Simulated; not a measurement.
# Ag4Al4O8, r2SCAN: a self-consistent calculation at fixed positions

Program: an electronic-structure code (development build), plane waves with its own PAW datasets. The cell is a slab in vacuum. It was generated, and needn't be a real material.

## Input

Lengths are in Å, energies in eV and positions fractional. Keys for the starting density, mixing and convergence are left out.

```yaml
crystal:
  lattice:
    - [2.841692, 0.0, 0.0]
    - [0.002759, 11.164467, 0.0]
    - [0.0, 0.0, 12.268448]
  atoms:
    - { symbol: Ag, position: [0.65428, 0.246494, 0.035797] }
    - { symbol: Ag, position: [0.076929, 0.241236, 0.235236] }
    - { symbol: Ag, position: [0.10253, 0.75889, 0.105466] }
    - { symbol: Ag, position: [0.596133, 0.754551, 0.296518] }
    - { symbol: Al, position: [0.546088, 0.98989, 0.160164] }
    - { symbol: Al, position: [0.084038, 0.993148, 0.372603] }
    - { symbol: Al, position: [0.540287, 0.500625, 0.164393] }
    - { symbol: Al, position: [0.070238, 0.480158, 0.368359] }
    - { symbol: O, position: [0.515008, 0.085302, 0.019066] }
    - { symbol: O, position: [0.038356, 0.095503, 0.229717] }
    - { symbol: O, position: [0.055029, 0.582088, 0.105267] }
    - { symbol: O, position: [0.510266, 0.5615, 0.296979] }
    - { symbol: O, position: [0.659231, 0.417108, 0.033716] }
    - { symbol: O, position: [0.08122, 0.432552, 0.238386] }
    - { symbol: O, position: [0.184085, 0.92368, 0.103263] }
    - { symbol: O, position: [0.556626, 0.909741, 0.308812] }
kpoints:
  mp_grid: { grid: [6, 2, 1], shift: [0.5, 0.5, 0.0] }
magnetization:
  spin_polarized: false
scf:
  occupations: { method: fermi_dirac }
  lower_state_search: "off"
hamiltonian:
  pseudopotentials: { kind: paw }
  xc: r2scan
basis:
  ecutwfc: 500
```

## Result

- Free energy: -37116.0448 eV per cell, -2319.7528 eV per atom (its zero depends on the PAW datasets)
- Energy extrapolated to zero smearing: -37115.9468 eV per cell
- Valence electrons: 136
- k-points at the start of the run: 6
- Spin: not polarised

Electrons near each atom are the smooth valence density's integral over a sphere (radii in Å: Ag 1.40, Al 1.40, O 0.95). The spheres may overlap, only waves up to 11 Å⁻¹ are summed, and the values aren't ionic charges.

| Atom | Electrons |
|---|---|
| Ag 1 | 18.57 |
| Ag 2 | 19.13 |
| Ag 3 | 18.60 |
| Ag 4 | 18.77 |
| Al 5 | 4.77 |
| Al 6 | 2.65 |
| Al 7 | 4.81 |
| Al 8 | 3.48 |
| O 9 | 5.58 |
| O 10 | 6.09 |
| O 11 | 5.81 |
| O 12 | 5.92 |
| O 13 | 5.59 |
| O 14 | 6.02 |
| O 15 | 6.04 |
| O 16 | 6.03 |

Long-wave Fourier components of the smooth valence density, as its integral over the cell times exp(-iG·r), in electrons:

| h k l | d, Å | Re | Im |
|---|---|---|---|
| 0 0 1 | 12.268 | 46.6 | -91.9 |
| 0 1 0 | 11.165 | 1.97 | -0.76 |
| 0 1 1 | 8.257 | 9.37 | -14.0 |
| 0 1 -1 | 8.257 | -6.86 | -13.1 |
| 0 0 2 | 6.134 | -19.7 | -27.1 |
| 0 2 0 | 5.582 | -35.3 | 0.80 |
| 0 1 2 | 5.376 | -2.71 | -11.3 |
| 0 1 -2 | 5.376 | 5.34 | -10.7 |
| 0 2 1 | 5.081 | -16.0 | 22.9 |
| 0 2 -1 | 5.081 | -17.7 | -25.4 |
| 0 2 2 | 4.129 | 4.61 | 11.9 |
| 0 2 -2 | 4.129 | 6.38 | -10.5 |
| 0 0 3 | 4.090 | 22.9 | 0.51 |
| 0 1 3 | 3.840 | 13.3 | -3.91 |

This state isn't known to be the ground state.
